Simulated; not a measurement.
# F10NaZr2Ag, r2SCAN: a self-consistent calculation at fixed positions

Program: an electronic-structure code (development build), plane waves with its own PAW datasets. The cell is a crystal's, with a point defect. It was generated, and needn't be a real material.

## Input

Lengths are in Å, energies in eV and positions fractional. Keys for the starting density, mixing and convergence are left out.

```yaml
crystal:
  lattice:
    - [7.551983, -0.026742, -0.031011]
    - [-0.654882, 5.462288, 0.012802]
    - [-2.088155, -1.800289, 4.912211]
  atoms:
    - { symbol: F, position: [0.352602, 0.736513, 0.607763] }
    - { symbol: F, position: [0.654491, 0.26741, 0.39881] }
    - { symbol: F, position: [0.0238, 0.360606, 0.36687] }
    - { symbol: F, position: [0.988618, 0.644292, 0.662323] }
    - { symbol: Na, position: [0.992459, 0.996362, 0.005583] }
    - { symbol: F, position: [0.499511, 0.512123, 0.978839] }
    - { symbol: F, position: [0.307909, 0.21953, 0.526645] }
    - { symbol: F, position: [0.679294, 0.779185, 0.480477] }
    - { symbol: Zr, position: [0.235139, 0.497614, 0.737192] }
    - { symbol: Zr, position: [0.776716, 0.509731, 0.290001] }
    - { symbol: F, position: [0.128464, 0.276263, 0.85191] }
    - { symbol: F, position: [0.880735, 0.711294, 0.158259] }
    - { symbol: F, position: [0.720918, 0.203244, 0.955436] }
    - { symbol: Ag, position: [0.498714, 0.00627, 0.506421] }
kpoints:
  mp_grid: { grid: [3, 4, 4], shift: [0.5, 0.5, 0.0] }
magnetization:
  spin_polarized: false
scf:
  occupations: { method: fermi_dirac }
  lower_state_search: "off"
hamiltonian:
  pseudopotentials: { kind: paw }
  xc: r2scan
basis:
  ecutwfc: 500
```

## Result

- Free energy: -25594.4490 eV per cell, -1828.1749 eV per atom (its zero depends on the PAW datasets)
- Energy extrapolated to zero smearing: -25594.4488 eV per cell
- Valence electrons: 122
- k-points at the start of the run: 24
- Spin: not polarised

Electrons near each atom are the smooth valence density's integral over a sphere (radii in Å: F 0.96, Na 1.40, Zr 1.40, Ag 1.40). The spheres may overlap, only waves up to 11 Å⁻¹ are summed, and the values aren't ionic charges.

| Atom | Electrons |
|---|---|
| F 1 | 6.82 |
| F 2 | 6.84 |
| F 3 | 6.89 |
| F 4 | 6.88 |
| Na 5 | 8.31 |
| F 6 | 6.84 |
| F 7 | 6.85 |
| F 8 | 6.84 |
| Zr 9 | 11.33 |
| Zr 10 | 11.36 |
| F 11 | 6.88 |
| F 12 | 6.90 |
| F 13 | 6.79 |
| Ag 14 | 18.45 |

Long-wave Fourier components of the smooth valence density, as its integral over the cell times exp(-iG·r), in electrons:

| h k l | d, Å | Re | Im |
|---|---|---|---|
| 1 0 0 | 6.783 | -4.81 | 6.10 |
| 1 0 -1 | 5.150 | -5.21 | 7.95 |
| 0 1 0 | 5.126 | -7.73 | -5.88 |
| 0 0 1 | 4.907 | -22.0 | 4.18 |
| 1 -1 0 | 4.694 | -8.69 | 0.91 |
| 0 1 -1 | 4.376 | -6.44 | -4.45 |
| 1 1 -1 | 3.990 | 49.9 | 2.19 |
| 1 1 0 | 3.671 | -18.1 | 2.86 |
| 2 0 -1 | 3.596 | -3.65 | -0.19 |
| 1 -1 1 | 3.428 | 8.73 | 0.56 |
| 2 0 0 | 3.392 | 8.06 | -1.54 |
| 1 -1 -1 | 3.357 | 42.6 | 3.22 |
| 1 0 1 | 3.355 | 45.3 | 2.72 |
| 2 -1 0 | 3.225 | 34.8 | -7.48 |

This state isn't known to be the ground state.
